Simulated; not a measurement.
# YV2O8K3, PBE: a self-consistent calculation at fixed positions

Program: an electronic-structure code (development build), plane waves with its own PAW datasets. The cell is disordered. It was generated, and needn't be a real material.

## Input

Lengths are in Å, energies in eV and positions fractional. Keys for the starting density, mixing and convergence are left out.

```yaml
crystal:
  lattice:
    - [6.817053, -0.461693, 0.034046]
    - [-0.01109, 6.141107, -0.344069]
    - [-1.172476, 0.864776, 6.118696]
  atoms:
    - { symbol: "Y", position: [0.093196, 0.041094, 0.879703] }
    - { symbol: V, position: [0.506099, 0.830637, 0.042117] }
    - { symbol: V, position: [0.877247, 0.632341, 0.241173] }
    - { symbol: O, position: [0.53829, 0.202574, 0.207199] }
    - { symbol: O, position: [0.285825, 0.026803, 0.465218] }
    - { symbol: O, position: [0.439081, 0.559732, 0.313648] }
    - { symbol: O, position: [0.821214, 0.010583, 0.152956] }
    - { symbol: O, position: [0.799234, 0.210338, 0.342856] }
    - { symbol: O, position: [0.098566, 0.388853, 0.154976] }
    - { symbol: O, position: [0.067779, 0.113603, 0.274505] }
    - { symbol: O, position: [0.293361, 0.316092, 0.383153] }
    - { symbol: K, position: [0.205788, 0.567262, 0.678232] }
    - { symbol: K, position: [0.648398, 0.86332, 0.559577] }
    - { symbol: K, position: [0.677299, 0.340687, 0.845448] }
kpoints:
  mp_grid: { grid: [3, 3, 3], shift: [0.5, 0.0, 0.0] }
magnetization:
  spin_polarized: false
scf:
  occupations: { method: fermi_dirac }
  lower_state_search: "off"
hamiltonian:
  pseudopotentials: { kind: paw }
  xc: pbe
basis:
  ecutwfc: 420
```

## Result

- Free energy: -18797.5822 eV per cell, -1342.6844 eV per atom (its zero depends on the PAW datasets)
- Energy extrapolated to zero smearing: -18797.2848 eV per cell
- Valence electrons: 112
- k-points at the start of the run: 14
- Spin: not polarised

Electrons near each atom are the smooth valence density's integral over a sphere (radii in Å: Y 1.40, V 1.40, O 0.95, K 1.40). The spheres may overlap, only waves up to 11 Å⁻¹ are summed, and the values aren't ionic charges.

| Atom | Electrons |
|---|---|
| Y 1 | 8.69 |
| V 2 | 11.65 |
| V 3 | 11.56 |
| O 4 | 5.31 |
| O 5 | 5.34 |
| O 6 | 5.37 |
| O 7 | 5.44 |
| O 8 | 5.33 |
| O 9 | 5.37 |
| O 10 | 5.34 |
| O 11 | 5.30 |
| K 12 | 7.89 |
| K 13 | 7.92 |
| K 14 | 7.88 |

Long-wave Fourier components of the smooth valence density, as its integral over the cell times exp(-iG·r), in electrons:

| h k l | d, Å | Re | Im |
|---|---|---|---|
| 1 0 0 | 6.698 | -1.53 | 2.39 |
| 0 0 1 | 6.159 | 4.12 | -27.8 |
| 0 1 0 | 6.120 | 6.87 | -3.63 |
| 1 0 -1 | 5.022 | -6.44 | 10.9 |
| 1 -1 0 | 4.647 | 3.39 | 11.1 |
| 0 1 1 | 4.505 | -1.16 | 3.59 |
| 1 1 0 | 4.399 | -6.05 | -4.56 |
| 0 1 -1 | 4.194 | 9.77 | 1.28 |
| 1 0 1 | 4.165 | 8.10 | 4.04 |
| 1 -1 -1 | 4.087 | -6.25 | 7.47 |
| 1 1 -1 | 3.706 | 3.04 | -19.6 |
| 1 1 1 | 3.466 | 5.45 | 3.52 |
| 1 -1 1 | 3.421 | -2.44 | -4.77 |
| 2 0 0 | 3.349 | -1.11 | -5.57 |

This state isn't known to be the ground state.
